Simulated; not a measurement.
# Fe2C2O6, PBE: a self-consistent calculation at fixed positions

Program: an electronic-structure code (development build), plane waves with its own PAW datasets. The cell matches entry 9016476 of the Crystallography Open Database, at 1.033 times its volume per atom.

## Input

Lengths are in Å, energies in eV and positions fractional. Keys for the starting density, mixing and convergence are left out.

```yaml
crystal:
  lattice:
    - [2.27571918, 1.31389168, 4.45842808]
    - [-2.27571918, 1.31389168, 4.45842808]
    - [0.0, -2.62777325, 4.45842808]
  atoms:
    - { symbol: Fe, position: [0.0, 0.0, 0.0], spin: 4.0 }
    - { symbol: Fe, position: [0.5, 0.5, 0.5], spin: -4.0 }
    - { symbol: C, position: [0.25, 0.25, 0.25] }
    - { symbol: C, position: [0.75, 0.75, 0.75] }
    - { symbol: O, position: [0.5288, 0.9712, 0.25] }
    - { symbol: O, position: [0.25, 0.5288, 0.9712] }
    - { symbol: O, position: [0.9712, 0.25, 0.5288] }
    - { symbol: O, position: [0.4712, 0.0288, 0.75] }
    - { symbol: O, position: [0.75, 0.4712, 0.0288] }
    - { symbol: O, position: [0.0288, 0.75, 0.4712] }
kpoints:
  mp_grid: { grid: [5, 5, 5], shift: [0.0, 0.0, 0.0] }
magnetization:
  spin_polarized: true
scf:
  occupations: { method: fermi_dirac, width: 0.0752 }
hamiltonian:
  pseudopotentials: { kind: paw }
  xc: pbe
basis:
  ecutwfc: 420
```

## Result

- Free energy: -12862.6147 eV per cell, -1286.2615 eV per atom (its zero depends on the PAW datasets)
- Energy extrapolated to zero smearing: -12862.5326 eV per cell
- Valence electrons: 76
- k-points at the start of the run: 63 (the crystal's symmetry wasn't imposed)
- Spin: collinear
- Total spin moment of the cell: about 0.0 μB

Electrons near each atom are the smooth valence density's integral over a sphere (radii in Å: Fe 1.40, C 1.06, O 0.95). The spheres may overlap, only waves up to 11 Å⁻¹ are summed, and the values aren't ionic charges. The spin moments are the program's own, from other spheres that don't overlap.

| Atom | Electrons | Spin moment, μB |
|---|---|---|
| Fe 1 | 16.14 | 3.11 |
| Fe 2 | 16.14 | -3.11 |
| C 3 | 6.21 | 0.00 |
| C 4 | 6.21 | 0.00 |
| O 5 | 6.07 | 0.00 |
| O 6 | 6.07 | 0.00 |
| O 7 | 6.07 | 0.00 |
| O 8 | 6.07 | 0.00 |
| O 9 | 6.07 | 0.00 |
| O 10 | 6.07 | 0.00 |

Long-wave Fourier components of the smooth valence density, as its integral over the cell times exp(-iG·r), in electrons:

| h k l | d, Å | Re | Im |
|---|---|---|---|
| 1 1 0 | 3.396 | 13.5 | 0.00 |
| 1 0 1 | 3.396 | 13.5 | 0.00 |
| 0 1 1 | 3.396 | 13.5 | 0.00 |
| 1 2 1 | 2.550 | 29.0 | 0.00 |
| 2 1 1 | 2.550 | 28.9 | 0.00 |
| 1 1 2 | 2.550 | 29.0 | 0.00 |
| 0 1 -1 | 2.276 | 12.4 | 0.00 |
| 1 0 -1 | 2.276 | 12.5 | 0.00 |
| 1 -1 0 | 2.276 | 12.5 | 0.00 |
| 2 2 2 | 2.229 | -4.93 | 0.00 |
| 1 2 0 | 2.027 | -14.5 | 0.00 |
| 2 1 0 | 2.027 | 14.4 | 0.00 |
| 0 1 2 | 2.027 | -14.4 | 0.00 |
| 1 0 2 | 2.027 | 14.5 | 0.00 |

This state isn't known to be the ground state.
